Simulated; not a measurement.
# CaIn2Ge2, r2SCAN: a self-consistent calculation at fixed positions

Program: an electronic-structure code (development build), plane waves with its own PAW datasets. The cell is a known structure type with other elements put in, at an estimated volume. It was generated, and needn't be a real material.

## Input

Lengths are in Å, energies in eV and positions fractional. Keys for the starting density, mixing and convergence are left out.

```yaml
crystal:
  lattice:
    - [0.0, 4.633602, 0.0]
    - [4.633602, 0.0, 0.0]
    - [2.316801, 2.316801, -5.350084]
  atoms:
    - { symbol: Ca, position: [0.0, 0.0, 0.0] }
    - { symbol: In, position: [0.75, 0.25, 0.5] }
    - { symbol: In, position: [0.25, 0.75, 0.5] }
    - { symbol: Ge, position: [0.379, 0.379, 0.242] }
    - { symbol: Ge, position: [0.621, 0.621, 0.758] }
kpoints:
  mp_grid: { grid: [4, 4, 4], shift: [0.0, 0.0, 0.5] }
magnetization:
  spin_polarized: false
scf:
  occupations: { method: fermi_dirac }
  lower_state_search: "off"
hamiltonian:
  pseudopotentials: { kind: paw }
  xc: r2scan
basis:
  ecutwfc: 500
```

## Result

- Free energy: -21651.7091 eV per cell, -4330.3418 eV per atom (its zero depends on the PAW datasets)
- Energy extrapolated to zero smearing: -21651.6874 eV per cell
- Valence electrons: 64
- k-points at the start of the run: 11
- Spin: not polarised

Electrons near each atom are the smooth valence density's integral over a sphere (radii in Å: Ca 1.40, In 1.40, Ge 1.40). The spheres may overlap, only waves up to 11 Å⁻¹ are summed, and the values aren't ionic charges.

| Atom | Electrons |
|---|---|
| Ca 1 | 8.30 |
| In 2 | 11.64 |
| In 3 | 11.64 |
| Ge 4 | 13.06 |
| Ge 5 | 13.06 |

Long-wave Fourier components of the smooth valence density, as its integral over the cell times exp(-iG·r), in electrons:

| h k l | d, Å | Re | Im |
|---|---|---|---|
| 0 0 1 | 5.350 | -12.3 | 0.00 |
| 0 1 0 | 4.252 | -9.54 | 0.00 |
| 0 1 1 | 4.252 | -9.54 | 0.00 |
| 1 0 0 | 4.252 | -9.54 | 0.00 |
| 1 0 1 | 4.252 | -9.54 | 0.00 |
| 1 1 1 | 3.276 | 9.95 | 0.00 |
| 1 -1 0 | 3.276 | 9.95 | 0.00 |
| 0 1 2 | 2.826 | 17.5 | 0.00 |
| 0 1 -1 | 2.826 | 17.5 | 0.00 |
| 1 0 2 | 2.826 | 17.5 | 0.00 |
| 1 0 -1 | 2.826 | 17.5 | 0.00 |
| 1 1 0 | 2.794 | 20.3 | 0.00 |
| 1 1 2 | 2.794 | 20.3 | 0.00 |
| 1 -1 1 | 2.794 | 20.3 | 0.00 |

This state isn't known to be the ground state.
